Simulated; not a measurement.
# Cs2PdB2, PBE: a self-consistent calculation at fixed positions

Program: an electronic-structure code (development build), plane waves with its own PAW datasets. The cell is a known structure type with other elements put in, at an estimated volume. It was generated, and needn't be a real material.

## Input

Lengths are in Å, energies in eV and positions fractional. Keys for the starting density, mixing and convergence are left out.

```yaml
crystal:
  lattice:
    - [2.829166, 4.900258, 0.0]
    - [-2.829166, 4.900258, 0.0]
    - [0.0, 0.0, 5.330318]
  atoms:
    - { symbol: Cs, position: [0.3333, 0.3334, 0.2736] }
    - { symbol: Cs, position: [0.6667, 0.6666, 0.7264] }
    - { symbol: Pd, position: [0.0, 0.0, 0.0] }
    - { symbol: B, position: [0.0, 0.0, 0.3811] }
    - { symbol: B, position: [0.0, 0.0, 0.6189] }
kpoints:
  mp_grid: { grid: [4, 4, 4], shift: [0.0, 0.0, 0.0] }
magnetization:
  spin_polarized: false
scf:
  occupations: { method: fermi_dirac, width: 0.029 }
  lower_state_search: "off"
hamiltonian:
  pseudopotentials: { kind: paw }
  xc: pbe
basis:
  ecutwfc: 420
```

## Result

- Free energy: -18621.7354 eV per cell, -3724.3471 eV per atom (its zero depends on the PAW datasets)
- Energy extrapolated to zero smearing: -18621.7238 eV per cell
- Valence electrons: 42
- k-points at the start of the run: 24
- Spin: not polarised

Electrons near each atom are the smooth valence density's integral over a sphere (radii in Å: Cs 1.40, Pd 1.40, B 1.15). The spheres may overlap, only waves up to 11 Å⁻¹ are summed, and the values aren't ionic charges.

| Atom | Electrons |
|---|---|
| Cs 1 | 6.70 |
| Cs 2 | 6.70 |
| Pd 3 | 17.45 |
| B 4 | 3.36 |
| B 5 | 3.36 |

Long-wave Fourier components of the smooth valence density, as its integral over the cell times exp(-iG·r), in electrons:

| h k l | d, Å | Re | Im |
|---|---|---|---|
| 0 0 1 | 5.330 | 10.2 | 0.00 |
| 0 1 0 | 4.900 | 14.3 | 0.00 |
| 1 1 0 | 4.900 | 14.3 | 0.00 |
| 1 0 0 | 4.900 | 14.3 | 0.00 |
| 0 1 1 | 3.607 | 4.06 | 0.00 |
| 0 1 -1 | 3.607 | 18.2 | 0.00 |
| 1 0 1 | 3.607 | 4.06 | 0.00 |
| 1 0 -1 | 3.607 | 18.2 | 0.00 |
| 1 1 1 | 3.607 | 18.2 | 0.00 |
| 1 1 -1 | 3.607 | 4.06 | 0.00 |
| 1 2 0 | 2.829 | 18.7 | 0.00 |
| 1 -1 0 | 2.829 | 18.7 | 0.00 |
| 2 1 0 | 2.829 | 18.7 | 0.00 |
| 0 0 2 | 2.665 | 6.47 | 0.00 |

This state isn't known to be the ground state.
